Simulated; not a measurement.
# BAu2C2, r2SCAN: a self-consistent calculation at fixed positions

Program: an electronic-structure code (development build), plane waves with its own PAW datasets. The cell is a known structure type with other elements put in, then strained and with its atoms displaced. It was generated, and needn't be a real material.

## Input

Lengths are in Å, energies in eV and positions fractional. Keys for the starting density, mixing and convergence are left out.

```yaml
crystal:
  lattice:
    - [0.027334, 3.171782, 0.018974]
    - [3.192966, 0.027334, 0.032802]
    - [1.557513, 1.569111, -5.072434]
  atoms:
    - { symbol: B, position: [0.99913, 0.996416, 0.003404] }
    - { symbol: Au, position: [0.339059, 0.348354, 0.30452] }
    - { symbol: Au, position: [0.651222, 0.638646, 0.702378] }
    - { symbol: C, position: [0.1486, 0.129622, 0.726979] }
    - { symbol: C, position: [0.848537, 0.852617, 0.281279] }
kpoints:
  mp_grid: { grid: [6, 6, 4], shift: [0.0, 0.5, 0.0] }
magnetization:
  spin_polarized: false
scf:
  occupations: { method: fermi_dirac, width: 0.1476 }
  lower_state_search: "off"
hamiltonian:
  pseudopotentials: { kind: paw }
  xc: r2scan
basis:
  ecutwfc: 500
```

## Result

- Free energy: -26978.9114 eV per cell, -5395.7823 eV per atom (its zero depends on the PAW datasets)
- Energy extrapolated to zero smearing: -26978.8352 eV per cell
- Valence electrons: 49
- k-points at the start of the run: 72
- Spin: not polarised

Electrons near each atom are the smooth valence density's integral over a sphere (radii in Å: B 1.15, Au 1.40, C 1.06). The spheres may overlap, only waves up to 11 Å⁻¹ are summed, and the values aren't ionic charges.

| Atom | Electrons |
|---|---|
| B 1 | 3.85 |
| Au 2 | 18.20 |
| Au 3 | 18.20 |
| C 4 | 4.21 |
| C 5 | 4.20 |

Long-wave Fourier components of the smooth valence density, as its integral over the cell times exp(-iG·r), in electrons:

| h k l | d, Å | Re | Im |
|---|---|---|---|
| 0 0 1 | 5.097 | -8.86 | 0.20 |
| 0 1 0 | 3.064 | -10.0 | -0.39 |
| 1 0 0 | 3.038 | -8.94 | -0.37 |
| 0 1 1 | 3.029 | -8.66 | -0.15 |
| 1 0 1 | 3.018 | -9.70 | -0.20 |
| 0 0 2 | 2.549 | -18.6 | 0.84 |
| 0 1 -1 | 2.351 | 14.9 | 0.86 |
| 1 0 -1 | 2.332 | 15.0 | 0.81 |
| 1 0 2 | 2.305 | 14.7 | -0.12 |
| 0 1 2 | 2.303 | 14.9 | -0.06 |
| 1 1 1 | 2.269 | 21.2 | 0.99 |
| 1 -1 0 | 2.231 | 20.7 | -0.33 |
| 1 1 0 | 2.091 | -4.77 | -0.36 |
| 1 1 2 | 2.056 | -4.25 | -0.14 |

This state isn't known to be the ground state.
